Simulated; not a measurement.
# O8Hf2Cd2, PBE: a self-consistent calculation at fixed positions

Program: an electronic-structure code (development build), plane waves with its own PAW datasets. The cell is a known structure type with other elements put in, then strained and with its atoms displaced. It was generated, and needn't be a real material.

## Input

Lengths are in Å, energies in eV and positions fractional. Keys for the starting density, mixing and convergence are left out.

```yaml
crystal:
  lattice:
    - [5.403743, -0.12037, 0.04907]
    - [-0.124597, 5.340433, -0.104876]
    - [-0.505767, -0.08501, 5.252869]
  atoms:
    - { symbol: O, position: [0.117697, 0.097124, 0.255915] }
    - { symbol: O, position: [0.401204, 0.082532, 0.752363] }
    - { symbol: O, position: [0.916328, 0.916033, 0.753373] }
    - { symbol: O, position: [0.586829, 0.927828, 0.245636] }
    - { symbol: O, position: [0.510763, 0.442167, 0.263401] }
    - { symbol: O, position: [0.0097, 0.433534, 0.730791] }
    - { symbol: O, position: [0.499718, 0.555188, 0.74151] }
    - { symbol: O, position: [0.010392, 0.552387, 0.271507] }
    - { symbol: Hf, position: [0.263083, 0.307193, 0.01623] }
    - { symbol: Hf, position: [0.747495, 0.699233, 0.009849] }
    - { symbol: Cd, position: [0.256156, 0.771441, 0.513205] }
    - { symbol: Cd, position: [0.745438, 0.226819, 0.497758] }
kpoints:
  mp_grid: { grid: [4, 4, 4], shift: [0.5, 0.0, 0.0] }
magnetization:
  spin_polarized: false
scf:
  occupations: { method: cold, width: 0.2372 }
  lower_state_search: "off"
hamiltonian:
  pseudopotentials: { kind: paw }
  xc: pbe
basis:
  ecutwfc: 420
```

## Result

- Free energy: -52488.8956 eV per cell, -4374.0746 eV per atom (its zero depends on the PAW datasets)
- Energy extrapolated to zero smearing: -52488.8974 eV per cell
- Valence electrons: 140
- k-points at the start of the run: 32
- Spin: not polarised

Electrons near each atom are the smooth valence density's integral over a sphere (radii in Å: O 0.95, Hf 1.40, Cd 1.40). The spheres may overlap, only waves up to 11 Å⁻¹ are summed, and the values aren't ionic charges.

| Atom | Electrons |
|---|---|
| O 1 | 5.59 |
| O 2 | 5.57 |
| O 3 | 5.51 |
| O 4 | 5.60 |
| O 5 | 5.75 |
| O 6 | 5.59 |
| O 7 | 5.67 |
| O 8 | 5.63 |
| Hf 9 | 24.71 |
| Hf 10 | 24.38 |
| Cd 11 | 18.85 |
| Cd 12 | 18.84 |

Long-wave Fourier components of the smooth valence density, as its integral over the cell times exp(-iG·r), in electrons:

| h k l | d, Å | Re | Im |
|---|---|---|---|
| 1 0 0 | 5.379 | -3.74 | -1.59 |
| 0 1 0 | 5.334 | -11.6 | -0.95 |
| 0 0 1 | 5.254 | 7.77 | -2.45 |
| 1 0 -1 | 3.936 | -2.41 | -0.69 |
| 1 -1 0 | 3.883 | 12.8 | -0.54 |
| 0 1 -1 | 3.815 | -12.6 | -0.82 |
| 1 1 0 | 3.698 | -12.5 | 1.29 |
| 0 1 1 | 3.675 | -17.8 | 1.98 |
| 1 0 1 | 3.603 | -1.05 | 1.26 |
| 1 -1 -1 | 3.179 | 61.3 | 1.98 |
| 1 1 -1 | 3.155 | -59.2 | -2.86 |
| 1 -1 1 | 3.070 | 62.0 | -3.30 |
| 1 1 1 | 2.908 | -57.5 | 6.33 |
| 2 0 0 | 2.689 | -34.7 | 0.47 |

This state isn't known to be the ground state.
